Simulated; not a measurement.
# LuSi2Cr2C, HSE06: a self-consistent calculation at fixed positions

Program: an electronic-structure code (development build), plane waves with its own PAW datasets. The cell is a known structure type with other elements put in, at an estimated volume. It was generated, and needn't be a real material.

## Input

Lengths are in Å, energies in eV and positions fractional. Keys for the starting density, mixing and convergence are left out.

```yaml
crystal:
  lattice:
    - [3.942798, 0.0, 0.0]
    - [0.0, 3.942798, 0.0]
    - [0.0, 0.0, 5.193217]
  atoms:
    - { symbol: Lu, position: [0.0, 0.0, 0.0] }
    - { symbol: Si, position: [0.5, 0.5, 0.224] }
    - { symbol: Si, position: [0.5, 0.5, 0.776] }
    - { symbol: Cr, position: [0.0, 0.5, 0.5] }
    - { symbol: Cr, position: [0.5, 0.0, 0.5] }
    - { symbol: C, position: [0.0, 0.0, 0.5] }
kpoints:
  mp_grid: { grid: [3, 3, 2], shift: [0, 0, 0] }
magnetization:
  spin_polarized: false
scf:
  occupations: { method: gaussian, width: 0.0493 }
hamiltonian:
  pseudopotentials: { kind: paw }
  xc: hse06
basis:
  ecutwfc: 420
```

## Result

The hybrid ran on the mesh above. Its free energy and density were then corrected to a 5×5×4 mesh, by adding the change that a PBE run showed between the two meshes.

- Free energy: -23009.6570 eV per cell, -3834.9428 eV per atom (its zero depends on the PAW datasets)
- Valence electrons: 65
- k-points at the start of the run: 6
- Spin: not polarised

Electrons near each atom are the smooth valence density's integral over a sphere (radii in Å: Lu 1.40, Si 1.40, Cr 1.40, C 1.06). The spheres may overlap, only waves up to 11 Å⁻¹ are summed, and the values aren't ionic charges.

| Atom | Electrons |
|---|---|
| Lu 1 | 22.88 |
| Si 2 | 3.78 |
| Si 3 | 3.78 |
| Cr 4 | 14.20 |
| Cr 5 | 14.20 |
| C 6 | 3.97 |

Long-wave Fourier components of the smooth valence density, as its integral over the cell times exp(-iG·r), in electrons:

| h k l | d, Å | Re | Im |
|---|---|---|---|
| 0 0 1 | 5.193 | -5.15 | 0.00 |
| 0 1 0 | 3.943 | 18.7 | 0.00 |
| 1 0 0 | 3.943 | 18.7 | 0.00 |
| 0 1 1 | 3.140 | 14.8 | 0.00 |
| 0 1 -1 | 3.140 | 14.8 | 0.00 |
| 1 0 1 | 3.140 | 14.8 | 0.00 |
| 1 0 -1 | 3.140 | 14.8 | 0.00 |
| 1 1 0 | 2.788 | 2.41 | 0.00 |
| 1 -1 0 | 2.788 | 2.41 | 0.00 |
| 0 0 2 | 2.597 | 33.2 | 0.00 |
| 1 1 1 | 2.456 | 29.4 | 0.00 |
| 1 1 -1 | 2.456 | 29.4 | 0.00 |
| 1 -1 1 | 2.456 | 29.4 | 0.00 |
| 1 -1 -1 | 2.456 | 29.4 | 0.00 |

This state isn't known to be the ground state.
